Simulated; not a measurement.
# V2Cl4Mn, revPBE +U with spin-orbit coupling: a self-consistent calculation at fixed positions

Program: an electronic-structure code (development build), plane waves with its own PAW datasets. The cell is a crystal's, with a point defect. It was generated, and needn't be a real material.

## Input

Lengths are in Å, energies in eV and positions fractional. Keys for the starting density, mixing and convergence are left out.

```yaml
crystal:
  lattice:
    - [5.401676, 3.246503, 0.060302]
    - [-1.799811, 3.245209, -0.018191]
    - [1.86449, 3.248534, 5.861339]
  atoms:
    - { symbol: V, position: [0.011088, 0.015937, 0.987509], spin: 2, spin_axis: [0.26804, 0.46702, 0.84264] }
    - { symbol: V, position: [0.512387, 0.510965, 0.981818], spin: -2, spin_axis: [0.26804, 0.46702, 0.84264] }
    - { symbol: Cl, position: [0.039869, 0.368394, 0.24362] }
    - { symbol: Cl, position: [0.531656, 0.879443, 0.250448] }
    - { symbol: Cl, position: [0.470403, 0.121368, 0.742005] }
    - { symbol: Cl, position: [0.964463, 0.63211, 0.740632] }
    - { symbol: Mn, position: [0.189883, 0.252018, 0.499043], spin: 4.5, spin_axis: [0.26804, 0.46702, 0.84264] }
kpoints:
  mp_grid: { grid: [4, 5, 3], shift: [0.5, 0.5, 0.0] }
magnetization:
  noncollinear: true
  spin_orbit: true
scf:
  occupations: { method: gaussian, width: 0.0352 }
hamiltonian:
  pseudopotentials: { kind: paw_fr }
  xc: revpbe
  hubbard:
    projectors: all-electron-ortho-atomic
    sites:
      - { species: Mn, l: d, u_eff: 5.5 }
      - { species: V, l: d, u_eff: 6.16 }
basis:
  ecutwfc: 420
```

## Result

- Free energy: -14060.4285 eV per cell, -2008.6326 eV per atom (its zero depends on the PAW datasets)
- Energy extrapolated to zero smearing: -14060.4285 eV per cell
- Valence electrons: 69
- k-points at the start of the run: 60
- Spin: spinor wavefunctions
- Total spin moment of the cell: about (-0.9, -0.3, -1.6) μB

Electrons near each atom are the smooth valence density's integral over a sphere (radii in Å: V 1.40, Cl 1.28, Mn 1.40). The spheres may overlap, only waves up to 11 Å⁻¹ are summed, and the values aren't ionic charges. The spin moments are the program's own, under a smooth weight round each atom that overlaps its neighbours', so an atom can show some of a neighbour's spin and they needn't add up to the total.

| Atom | Electrons | Spin moment (x, y, z), μB |
|---|---|---|
| V 1 | 12.04 | 1.26, 0.48, 2.61 |
| V 2 | 12.08 | 1.45, -0.22, -2.56 |
| Cl 3 | 6.38 | -0.02, 0.00, 0.00 |
| Cl 4 | 6.32 | -0.01, -0.01, -0.05 |
| Cl 5 | 6.33 | 0.02, 0.00, -0.03 |
| Cl 6 | 6.43 | -0.03, 0.00, -0.01 |
| Mn 7 | 13.97 | -3.92, -0.57, -1.44 |

Eigenvalues of the Hubbard occupation matrices (spin and orbital together):

- V 1 3d: 0.01 0.02 0.02 0.04 0.06 0.07 0.93 0.96 0.97 0.97
- V 2 3d: 0.01 0.01 0.02 0.05 0.06 0.07 0.95 0.96 0.96 0.97
- Mn 7 3d: 0.03 0.04 0.06 0.08 0.10 0.99 0.99 1.00 1.00 1.00

Long-wave Fourier components of the smooth valence density, as its integral over the cell times exp(-iG·r), in electrons:

| h k l | d, Å | Re | Im |
|---|---|---|---|
| 0 0 1 | 5.839 | 8.95 | 2.09 |
| 1 0 1 | 5.589 | -5.19 | 11.6 |
| 1 0 0 | 5.498 | 4.62 | -12.1 |
| 0 1 0 | 3.545 | 0.22 | -11.5 |
| 0 1 1 | 3.524 | -0.45 | 10.4 |
| 1 0 2 | 3.341 | 4.14 | -10.8 |
| 1 0 -1 | 3.283 | -3.38 | 10.3 |
| 1 1 1 | 3.245 | 19.6 | 2.59 |
| 2 0 1 | 3.149 | 18.7 | 6.32 |
| 1 -1 0 | 3.148 | 19.4 | 4.28 |
| 0 0 2 | 2.920 | 13.0 | 2.37 |
| 1 1 2 | 2.838 | 18.1 | -2.44 |
| 1 1 0 | 2.836 | -3.93 | -6.07 |
| 2 0 2 | 2.794 | -2.19 | -6.71 |

This state isn't known to be the ground state.
